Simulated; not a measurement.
# Cr4P4Lu3Rh3, r2SCAN: a self-consistent calculation at fixed positions

Program: an electronic-structure code (development build), plane waves with its own PAW datasets. The cell is a stack of two films. It was generated, and needn't be a real material.

## Input

Lengths are in Å, energies in eV and positions fractional. Keys for the starting density, mixing and convergence are left out.

```yaml
crystal:
  lattice:
    - [3.297783, 0.020143, 0.002781]
    - [-0.852467, -3.226043, 0.005938]
    - [0.018062, -0.044413, 21.485829]
  atoms:
    - { symbol: Cr, position: [0.154259, 0.996985, 0.08941] }
    - { symbol: Cr, position: [0.472734, 0.715103, 0.219651] }
    - { symbol: Cr, position: [0.824358, 0.443908, 0.351393] }
    - { symbol: Cr, position: [0.230526, 0.208998, 0.482797] }
    - { symbol: P, position: [0.444975, 0.683301, 0.037399] }
    - { symbol: P, position: [0.815496, 0.377276, 0.1625] }
    - { symbol: P, position: [0.176794, 0.104704, 0.288348] }
    - { symbol: P, position: [0.541122, 0.806211, 0.415522] }
    - { symbol: Lu, position: [0.685138, 0.125725, 0.633889] }
    - { symbol: Lu, position: [0.726819, 0.153461, 0.792853] }
    - { symbol: Lu, position: [0.67757, 0.198002, 0.938771] }
    - { symbol: Rh, position: [0.172036, 0.626866, 0.558254] }
    - { symbol: Rh, position: [0.153362, 0.652241, 0.712188] }
    - { symbol: Rh, position: [0.203264, 0.68093, 0.859903] }
kpoints:
  mp_grid: { grid: [6, 6, 1], shift: [0.0, 0.0, 0.0] }
magnetization:
  spin_polarized: false
scf:
  occupations: { method: gaussian, width: 0.1819 }
  lower_state_search: "off"
hamiltonian:
  pseudopotentials: { kind: paw }
  xc: r2scan
basis:
  ecutwfc: 500
```

## Result

- Free energy: -80043.7126 eV per cell, -5717.4080 eV per atom (its zero depends on the PAW datasets)
- Energy extrapolated to zero smearing: -80043.5789 eV per cell
- Valence electrons: 202
- k-points at the start of the run: 20
- Spin: not polarised

Electrons near each atom are the smooth valence density's integral over a sphere (radii in Å: Cr 1.40, P 1.39, Lu 1.40, Rh 1.40). The spheres may overlap, only waves up to 11 Å⁻¹ are summed, and the values aren't ionic charges.

| Atom | Electrons |
|---|---|
| Cr 1 | 13.80 |
| Cr 2 | 13.60 |
| Cr 3 | 13.59 |
| Cr 4 | 13.58 |
| P 5 | 5.15 |
| P 6 | 4.80 |
| P 7 | 4.76 |
| P 8 | 4.80 |
| Lu 9 | 23.23 |
| Lu 10 | 23.37 |
| Lu 11 | 23.06 |
| Rh 12 | 16.56 |
| Rh 13 | 16.46 |
| Rh 14 | 16.65 |

Long-wave Fourier components of the smooth valence density, as its integral over the cell times exp(-iG·r), in electrons:

| h k l | d, Å | Re | Im |
|---|---|---|---|
| 0 0 1 | 21.486 | -1.66 | 40.8 |
| 0 0 2 | 10.743 | -8.82 | 1.39 |
| 0 0 3 | 7.162 | -5.78 | 13.6 |
| 0 0 4 | 5.371 | -11.5 | -3.39 |
| 0 0 5 | 4.297 | 1.01 | 3.68 |
| 0 0 6 | 3.581 | -6.03 | 11.0 |
| 0 1 0 | 3.221 | 10.2 | -18.4 |
| 0 1 1 | 3.187 | 28.6 | 10.9 |
| 0 1 -1 | 3.183 | -0.97 | -13.0 |
| 1 0 0 | 3.183 | -3.26 | 9.05 |
| 1 0 1 | 3.150 | -22.7 | 13.3 |
| 1 0 -1 | 3.148 | 5.79 | 7.84 |
| 0 1 2 | 3.089 | 18.5 | -27.4 |
| 0 1 -2 | 3.082 | -8.55 | -1.86 |

This state isn't known to be the ground state.
